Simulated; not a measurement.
# Pb2Ti2O6, r2SCAN +U: a self-consistent calculation at fixed positions

Program: an electronic-structure code (development build), plane waves with its own PAW datasets. The cell matches entry 2107524 of the Crystallography Open Database, at 0.987 times its volume per atom.

## Input

Lengths are in Å, energies in eV and positions fractional. Keys for the starting density, mixing and convergence are left out.

```yaml
crystal:
  lattice:
    - [3.90425838, 3.90425838, 0.0]
    - [3.90425838, -3.90425838, 0.0]
    - [0.0, 0.0, 4.08487924]
  atoms:
    - { symbol: Pb, position: [0.0, 0.0, 0.0] }
    - { symbol: Pb, position: [0.5, 0.5, 0.0] }
    - { symbol: Ti, position: [0.0, 0.5, 0.5325] }
    - { symbol: Ti, position: [0.5, 0.0, 0.5325] }
    - { symbol: O, position: [0.0, 0.5, 0.096] }
    - { symbol: O, position: [0.5, 0.0, 0.096] }
    - { symbol: O, position: [0.25, 0.25, 0.596] }
    - { symbol: O, position: [0.75, 0.75, 0.596] }
    - { symbol: O, position: [0.25, 0.75, 0.596] }
    - { symbol: O, position: [0.75, 0.25, 0.596] }
kpoints:
  mp_grid: { grid: [3, 3, 5], shift: [0.5, 0.5, 0.0] }
magnetization:
  spin_polarized: true
scf:
  occupations: { method: gaussian, width: 0.0429 }
hamiltonian:
  pseudopotentials: { kind: paw }
  xc: r2scan
  hubbard:
    projectors: all-electron-ortho-atomic
    sites: [{ species: Ti, l: d, u_eff: 4.57 }]
basis:
  ecutwfc: 500
```

## Result

- Free energy: -32264.1461 eV per cell, -3226.4146 eV per atom (its zero depends on the PAW datasets)
- Energy extrapolated to zero smearing: -32264.1461 eV per cell
- Valence electrons: 88
- k-points at the start of the run: 9
- Spin: collinear, with every site's spin moment under 0.01 μB

Electrons near each atom are the smooth valence density's integral over a sphere (radii in Å: Pb 1.40, Ti 1.40, O 0.95). The spheres may overlap, only waves up to 11 Å⁻¹ are summed, and the values aren't ionic charges.

| Atom | Electrons |
|---|---|
| Pb 1 | 11.82 |
| Pb 2 | 11.82 |
| Ti 3 | 11.90 |
| Ti 4 | 11.90 |
| O 5 | 5.77 |
| O 6 | 5.77 |
| O 7 | 5.78 |
| O 8 | 5.78 |
| O 9 | 5.78 |
| O 10 | 5.78 |

Long-wave Fourier components of the smooth valence density, as its integral over the cell times exp(-iG·r), in electrons:

| h k l | d, Å | Re | Im |
|---|---|---|---|
| 0 0 1 | 4.085 | -6.40 | 9.29 |
| 1 1 0 | 3.904 | -8.52 | 0.00 |
| 1 -1 0 | 3.904 | -8.52 | 0.00 |
| 1 1 1 | 2.822 | 20.0 | 2.21 |
| 1 1 -1 | 2.822 | 20.0 | -2.21 |
| 1 -1 1 | 2.822 | 20.0 | 2.21 |
| 1 -1 -1 | 2.822 | 20.0 | -2.21 |
| 0 2 0 | 2.761 | 18.2 | 0.00 |
| 2 0 0 | 2.761 | 18.2 | 0.00 |
| 0 2 1 | 2.287 | 17.8 | -10.2 |
| 0 2 -1 | 2.287 | 17.8 | 10.2 |
| 2 0 1 | 2.287 | 17.8 | -10.2 |
| 2 0 -1 | 2.287 | 17.8 | 10.2 |
| 0 0 2 | 2.042 | 24.5 | -21.7 |

This state isn't known to be the ground state.
